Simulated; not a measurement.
# Zr4Mo8, a composed functional: a self-consistent calculation at fixed positions

Program: an electronic-structure code (development build), plane waves with its own PAW datasets. The cell is strained, with displaced atoms. It was generated, and needn't be a real material.

## Input

Lengths are in Å, energies in eV and positions fractional. Keys for the starting density, mixing and convergence are left out.

```yaml
crystal:
  lattice:
    - [-3.762614, -0.0053, 3.753884]
    - [3.783485, -0.010376, 3.774755]
    - [-0.005075, 7.523608, -0.015676]
  atoms:
    - { symbol: Zr, position: [0.992227, 0.007477, 0.995419] }
    - { symbol: Zr, position: [0.512827, 0.517173, 0.506624] }
    - { symbol: Zr, position: [0.017906, 0.511907, 0.256625] }
    - { symbol: Zr, position: [0.487381, 0.000641, 0.750053] }
    - { symbol: Mo, position: [0.99997, 0.246281, 0.630999] }
    - { symbol: Mo, position: [0.492902, 0.743353, 0.122557] }
    - { symbol: Mo, position: [0.246274, 0.506693, 0.877419] }
    - { symbol: Mo, position: [0.753821, 0.998969, 0.385774] }
    - { symbol: Mo, position: [0.253817, 0.998391, 0.36185] }
    - { symbol: Mo, position: [0.768184, 0.488106, 0.870831] }
    - { symbol: Mo, position: [0.006328, 0.741373, 0.615812] }
    - { symbol: Mo, position: [0.500986, 0.256425, 0.12586] }
kpoints:
  mp_grid: { grid: [4, 4, 3], shift: [0.0, 0.5, 0.0] }
magnetization:
  spin_polarized: false
scf:
  occupations: { method: fermi_dirac }
  lower_state_search: "off"
hamiltonian:
  pseudopotentials: { kind: paw }
  xc: { exchange: r2scan, correlation: pbe }
basis:
  ecutwfc: 500
```

## Result

- Free energy: -56514.4008 eV per cell, -4709.5334 eV per atom (its zero depends on the PAW datasets)
- Energy extrapolated to zero smearing: -56514.2994 eV per cell
- Valence electrons: 160
- k-points at the start of the run: 24
- Spin: not polarised

Electrons near each atom are the smooth valence density's integral over a sphere (radii in Å: Zr 1.40, Mo 1.40). The spheres may overlap, only waves up to 11 Å⁻¹ are summed, and the values aren't ionic charges.

| Atom | Electrons |
|---|---|
| Zr 1 | 9.99 |
| Zr 2 | 10.00 |
| Zr 3 | 10.00 |
| Zr 4 | 9.98 |
| Mo 5 | 12.95 |
| Mo 6 | 12.90 |
| Mo 7 | 12.96 |
| Mo 8 | 12.89 |
| Mo 9 | 12.92 |
| Mo 10 | 12.95 |
| Mo 11 | 12.95 |
| Mo 12 | 12.88 |

Long-wave Fourier components of the smooth valence density, as its integral over the cell times exp(-iG·r), in electrons:

| h k l | d, Å | Re | Im |
|---|---|---|---|
| 0 0 1 | 7.524 | -0.42 | 0.66 |
| 0 1 0 | 5.344 | -1.18 | 1.04 |
| 1 0 0 | 5.315 | 1.57 | -1.55 |
| 0 1 -1 | 4.365 | -14.1 | 10.4 |
| 0 1 1 | 4.349 | -10.9 | -14.8 |
| 1 0 -1 | 4.345 | -10.7 | -15.2 |
| 1 0 1 | 4.337 | -14.0 | 11.8 |
| 1 -1 0 | 3.773 | -2.84 | 0.77 |
| 1 1 0 | 3.764 | 1.21 | -0.53 |
| 0 0 2 | 3.762 | 0.06 | 0.30 |
| 1 -1 1 | 3.374 | -1.34 | -1.09 |
| 1 1 -1 | 3.372 | -0.86 | 0.39 |
| 1 -1 -1 | 3.371 | 0.08 | 2.20 |
| 1 1 1 | 3.361 | 2.89 | -0.67 |

This state isn't known to be the ground state.
